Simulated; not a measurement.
# RhTmIn, r2SCAN: a self-consistent calculation at fixed positions

Program: an electronic-structure code (development build), plane waves with its own PAW datasets. The cell is a known structure type with other elements put in, then strained and with its atoms displaced. It was generated, and needn't be a real material.

## Input

Lengths are in Å, energies in eV and positions fractional. Keys for the starting density, mixing and convergence are left out.

```yaml
crystal:
  lattice:
    - [0.005708, 3.2165, 3.236766]
    - [3.236011, -0.028206, 3.27068]
    - [3.229357, 3.24376, -0.021552]
  atoms:
    - { symbol: Rh, position: [0.237729, 0.28715, 0.237827] }
    - { symbol: Tm, position: [0.533796, 0.483688, 0.477605] }
    - { symbol: In, position: [0.014653, 0.005298, 0.995917] }
kpoints:
  mp_grid: { grid: [5, 5, 5], shift: [0.0, 0.0, 0.0] }
magnetization:
  spin_polarized: false
scf:
  occupations: { method: tetrahedron }
  lower_state_search: standard
hamiltonian:
  pseudopotentials: { kind: paw }
  xc: r2scan
basis:
  ecutwfc: 500
```

## Result

- Free energy: -24950.5637 eV per cell, -8316.8546 eV per atom (its zero depends on the PAW datasets)
- Valence electrons: 53
- k-points at the start of the run: 63
- Spin: not polarised

Electrons near each atom are the smooth valence density's integral over a sphere (radii in Å: Rh 1.40, Tm 1.40, In 1.40). The spheres may overlap, only waves up to 11 Å⁻¹ are summed, and the values aren't ionic charges.

| Atom | Electrons |
|---|---|
| Rh 1 | 16.44 |
| Tm 2 | 20.93 |
| In 3 | 11.59 |

Long-wave Fourier components of the smooth valence density, as its integral over the cell times exp(-iG·r), in electrons:

| h k l | d, Å | Re | Im |
|---|---|---|---|
| 0 1 0 | 3.775 | -11.5 | -14.4 |
| 0 0 1 | 3.764 | -7.53 | -14.9 |
| 1 1 1 | 3.731 | -7.69 | 11.1 |
| 1 0 0 | 3.723 | -7.30 | -9.65 |
| 1 1 0 | 3.264 | 13.1 | -1.03 |
| 1 0 1 | 3.244 | 13.1 | -3.47 |
| 0 1 1 | 3.230 | 12.7 | 5.68 |
| 0 1 -1 | 2.321 | 26.9 | -3.35 |
| 1 2 1 | 2.300 | 26.5 | -1.51 |
| 1 0 -1 | 2.292 | 26.0 | -5.20 |
| 1 -1 0 | 2.289 | 25.8 | -1.93 |
| 1 1 2 | 2.288 | 26.7 | 1.79 |
| 2 1 1 | 2.281 | 26.4 | -3.45 |
| 1 2 0 | 1.977 | -4.47 | 5.36 |

This state isn't known to be the ground state.
